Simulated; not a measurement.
# Al8C3N4, PBE: a self-consistent calculation at fixed positions

Program: an electronic-structure code (development build), plane waves with its own PAW datasets. The cell is a slab in vacuum. It was generated, and needn't be a real material.

## Input

Lengths are in Å, energies in eV and positions fractional. Keys for the starting density, mixing and convergence are left out.

```yaml
crystal:
  lattice:
    - [3.189758, 0.0, 0.0]
    - [-2.814287, 17.789863, 0.0]
    - [0.0, 0.0, 11.150898]
  atoms:
    - { symbol: Al, position: [0.774277, 0.06104, 0.048376] }
    - { symbol: Al, position: [0.612259, 0.674341, 0.191287] }
    - { symbol: C, position: [0.485538, 0.565543, 0.156612] }
    - { symbol: Al, position: [0.190469, 0.808456, 0.102788] }
    - { symbol: Al, position: [0.38219, 0.187394, 0.142466] }
    - { symbol: "N", position: [0.788196, 0.166137, 0.062229] }
    - { symbol: Al, position: [0.042668, 0.555456, 0.085968] }
    - { symbol: C, position: [0.963861, 0.43465, 0.06705] }
    - { symbol: Al, position: [0.721616, 0.940514, 0.18641] }
    - { symbol: "N", position: [0.666438, 0.830958, 0.17924] }
    - { symbol: Al, position: [0.458938, 0.444373, 0.15637] }
    - { symbol: "N", position: [0.355457, 0.296741, 0.150598] }
    - { symbol: C, position: [0.270112, 0.997375, 0.115485] }
    - { symbol: "N", position: [0.106536, 0.697991, 0.093211] }
    - { symbol: Al, position: [0.938924, 0.32703, 0.068753] }
kpoints:
  mp_grid: { grid: [6, 1, 1], shift: [0.0, 0.0, 0.0] }
magnetization:
  spin_polarized: false
scf:
  occupations: { method: fermi_dirac }
  lower_state_search: "off"
hamiltonian:
  pseudopotentials: { kind: paw }
  xc: pbe
basis:
  ecutwfc: 420
```

## Result

- Free energy: -6582.5361 eV per cell, -438.8357 eV per atom (its zero depends on the PAW datasets)
- Energy extrapolated to zero smearing: -6582.4945 eV per cell
- Valence electrons: 56
- k-points at the start of the run: 4
- Spin: not polarised

Electrons near each atom are the smooth valence density's integral over a sphere (radii in Å: Al 1.40, C 1.06, N 1.02). The spheres may overlap, only waves up to 11 Å⁻¹ are summed, and the values aren't ionic charges.

| Atom | Electrons |
|---|---|
| Al 1 | 2.52 |
| Al 2 | 2.56 |
| C 3 | 4.09 |
| Al 4 | 3.01 |
| Al 5 | 3.05 |
| N 6 | 4.99 |
| Al 7 | 3.26 |
| C 8 | 3.95 |
| Al 9 | 2.47 |
| N 10 | 4.96 |
| Al 11 | 2.80 |
| N 12 | 4.90 |
| C 13 | 3.77 |
| N 14 | 4.83 |
| Al 15 | 2.94 |

Long-wave Fourier components of the smooth valence density, as its integral over the cell times exp(-iG·r), in electrons:

| h k l | d, Å | Re | Im |
|---|---|---|---|
| 0 1 0 | 17.790 | -2.11 | 0.08 |
| 0 0 1 | 11.151 | 36.7 | -34.5 |
| 0 1 1 | 9.448 | 1.17 | -1.10 |
| 0 1 -1 | 9.448 | -4.33 | -3.91 |
| 0 2 0 | 8.895 | -2.78 | -0.30 |
| 0 2 1 | 6.954 | 0.19 | 0.44 |
| 0 2 -1 | 6.954 | -3.16 | -4.45 |
| 0 3 0 | 5.930 | -0.60 | 0.13 |
| 0 0 2 | 5.575 | 2.47 | -37.0 |
| 0 1 2 | 5.320 | 0.17 | -3.60 |
| 0 1 -2 | 5.320 | -0.66 | -7.51 |
| 0 3 1 | 5.236 | 2.54 | -2.20 |
| 0 3 -1 | 5.236 | -3.08 | -2.35 |
| 0 2 2 | 4.724 | 0.89 | -1.93 |

This state isn't known to be the ground state.
